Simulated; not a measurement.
# H8Cr4, PBE: a self-consistent calculation at fixed positions

Program: an electronic-structure code (development build), plane waves with its own PAW datasets. The cell is disordered. It was generated, and needn't be a real material.

## Input

Lengths are in Å, energies in eV and positions fractional. Keys for the starting density, mixing and convergence are left out.

```yaml
crystal:
  lattice:
    - [4.1856, 0.166346, 0.479442]
    - [-0.201177, 3.592323, -0.224826]
    - [-0.153663, 0.32664, 4.286754]
  atoms:
    - { symbol: H, position: [0.038155, 0.389408, 0.409504] }
    - { symbol: H, position: [0.983949, 0.413263, 0.802904] }
    - { symbol: H, position: [0.310677, 0.954161, 0.793371] }
    - { symbol: H, position: [0.779961, 0.342412, 0.683478] }
    - { symbol: H, position: [0.633527, 0.206916, 0.859274] }
    - { symbol: H, position: [0.819841, 0.24366, 0.457079] }
    - { symbol: H, position: [0.399445, 0.226464, 0.79749] }
    - { symbol: H, position: [0.802767, 0.636301, 0.972743] }
    - { symbol: Cr, position: [0.904799, 0.796376, 0.590003] }
    - { symbol: Cr, position: [0.938036, 0.079911, 0.088038] }
    - { symbol: Cr, position: [0.33082, 0.588365, 0.054144] }
    - { symbol: Cr, position: [0.431846, 0.084546, 0.411241] }
kpoints:
  mp_grid: { grid: [4, 5, 4], shift: [0.5, 0.5, 0.5] }
magnetization:
  spin_polarized: false
scf:
  occupations: { method: fermi_dirac }
  lower_state_search: "off"
hamiltonian:
  pseudopotentials: { kind: paw }
  xc: pbe
basis:
  ecutwfc: 420
```

## Result

- Free energy: -13628.2176 eV per cell, -1135.6848 eV per atom (its zero depends on the PAW datasets)
- Energy extrapolated to zero smearing: -13628.1143 eV per cell
- Valence electrons: 64
- k-points at the start of the run: 40
- Spin: not polarised

Electrons near each atom are the smooth valence density's integral over a sphere (radii in Å: H 0.66, Cr 1.40). The spheres may overlap, only waves up to 11 Å⁻¹ are summed, and the values aren't ionic charges.

| Atom | Electrons |
|---|---|
| H 1 | 0.75 |
| H 2 | 0.81 |
| H 3 | 0.78 |
| H 4 | 0.82 |
| H 5 | 0.77 |
| H 6 | 0.86 |
| H 7 | 0.81 |
| H 8 | 0.72 |
| Cr 9 | 14.29 |
| Cr 10 | 14.42 |
| Cr 11 | 13.95 |
| Cr 12 | 14.08 |

Long-wave Fourier components of the smooth valence density, as the integral over the cell of the density times exp(-iG·r), in electrons:

| h k l | d, Å | Re | Im |
|---|---|---|---|
| 0 0 1 | 4.287 | 1.40 | -6.65 |
| 1 0 0 | 4.201 | 4.83 | -2.42 |
| 0 1 0 | 3.603 | 11.4 | 2.49 |
| 1 0 1 | 3.131 | -3.06 | -0.99 |
| 1 0 -1 | 2.886 | 8.59 | -10.6 |
| 0 1 1 | 2.783 | -15.5 | -5.90 |
| 1 -1 0 | 2.769 | 4.71 | 1.93 |
| 0 1 -1 | 2.735 | -2.38 | 2.44 |
| 1 1 0 | 2.703 | 4.28 | 11.5 |
| 1 -1 1 | 2.370 | 9.62 | 23.0 |
| 1 1 1 | 2.357 | 18.3 | -7.36 |
| 1 -1 -1 | 2.285 | -3.08 | 18.0 |
| 1 1 -1 | 2.222 | 21.9 | 0.11 |
| 0 0 2 | 2.144 | 14.3 | -9.19 |

This state isn't known to be the ground state. Spin polarisation was switched off, and a magnetic state may lie much lower.
